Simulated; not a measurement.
# Lu2Ge2Al, HSE06: a self-consistent calculation at fixed positions

Program: an electronic-structure code (development build), plane waves with its own PAW datasets. The cell is a known structure type with other elements put in, at an estimated volume. It was generated, and needn't be a real material.

## Input

Lengths are in Å, energies in eV and positions fractional. Keys for the starting density, mixing and convergence are left out.

```yaml
crystal:
  lattice:
    - [0.0, 0.0, 4.025771]
    - [4.234053, -2.848527, 2.012886]
    - [4.234053, 2.848527, -2.012886]
  atoms:
    - { symbol: Lu, position: [0.5, 0.71113, 0.71113] }
    - { symbol: Lu, position: [0.5, 0.28887, 0.28887] }
    - { symbol: Ge, position: [0.7893, 0.7107, 0.2893] }
    - { symbol: Ge, position: [0.2107, 0.2893, 0.7107] }
    - { symbol: Al, position: [0.0, 0.0, 0.0] }
kpoints:
  mp_grid: { grid: [3, 2, 2], shift: [0, 0, 0] }
magnetization:
  spin_polarized: false
scf:
  occupations: { method: fermi_dirac }
hamiltonian:
  pseudopotentials: { kind: paw }
  xc: hse06
basis:
  ecutwfc: 420
```

## Result

The hybrid ran on the mesh above. Its free energy and density were then corrected to a 6×4×4 mesh, by adding the change that a PBE run showed between the two meshes.

- Free energy: -38597.5369 eV per cell, -7719.5074 eV per atom (its zero depends on the PAW datasets)
- Valence electrons: 81
- k-points at the start of the run: 6
- Spin: not polarised

Electrons near each atom are the smooth valence density's integral over a sphere (radii in Å: Lu 1.40, Ge 1.40, Al 1.40). The spheres may overlap, only waves up to 11 Å⁻¹ are summed, and the values aren't ionic charges.

| Atom | Electrons |
|---|---|
| Lu 1 | 22.88 |
| Lu 2 | 22.88 |
| Ge 3 | 13.27 |
| Ge 4 | 13.27 |
| Al 5 | 2.25 |

Long-wave Fourier components of the smooth valence density, as its integral over the cell times exp(-iG·r), in electrons:

| h k l | d, Å | Re | Im |
|---|---|---|---|
| 0 0 1 | 4.727 | -14.3 | 0.00 |
| 0 1 0 | 4.727 | -14.3 | 0.00 |
| 0 1 1 | 4.234 | -11.6 | 0.00 |
| 1 0 -1 | 3.636 | -11.3 | 0.00 |
| 1 1 0 | 3.636 | -11.3 | 0.00 |
| 1 0 0 | 3.288 | -30.4 | 0.00 |
| 1 1 -1 | 3.288 | -30.4 | 0.00 |
| 0 1 -1 | 2.849 | 17.0 | 0.00 |
| 1 0 -2 | 2.597 | 32.1 | 0.00 |
| 1 1 1 | 2.597 | 32.1 | 0.00 |
| 1 2 0 | 2.597 | 32.1 | 0.00 |
| 1 -1 -1 | 2.597 | 32.1 | 0.00 |
| 0 1 2 | 2.529 | 16.3 | 0.00 |
| 0 2 1 | 2.529 | 16.3 | 0.00 |

This state isn't known to be the ground state.
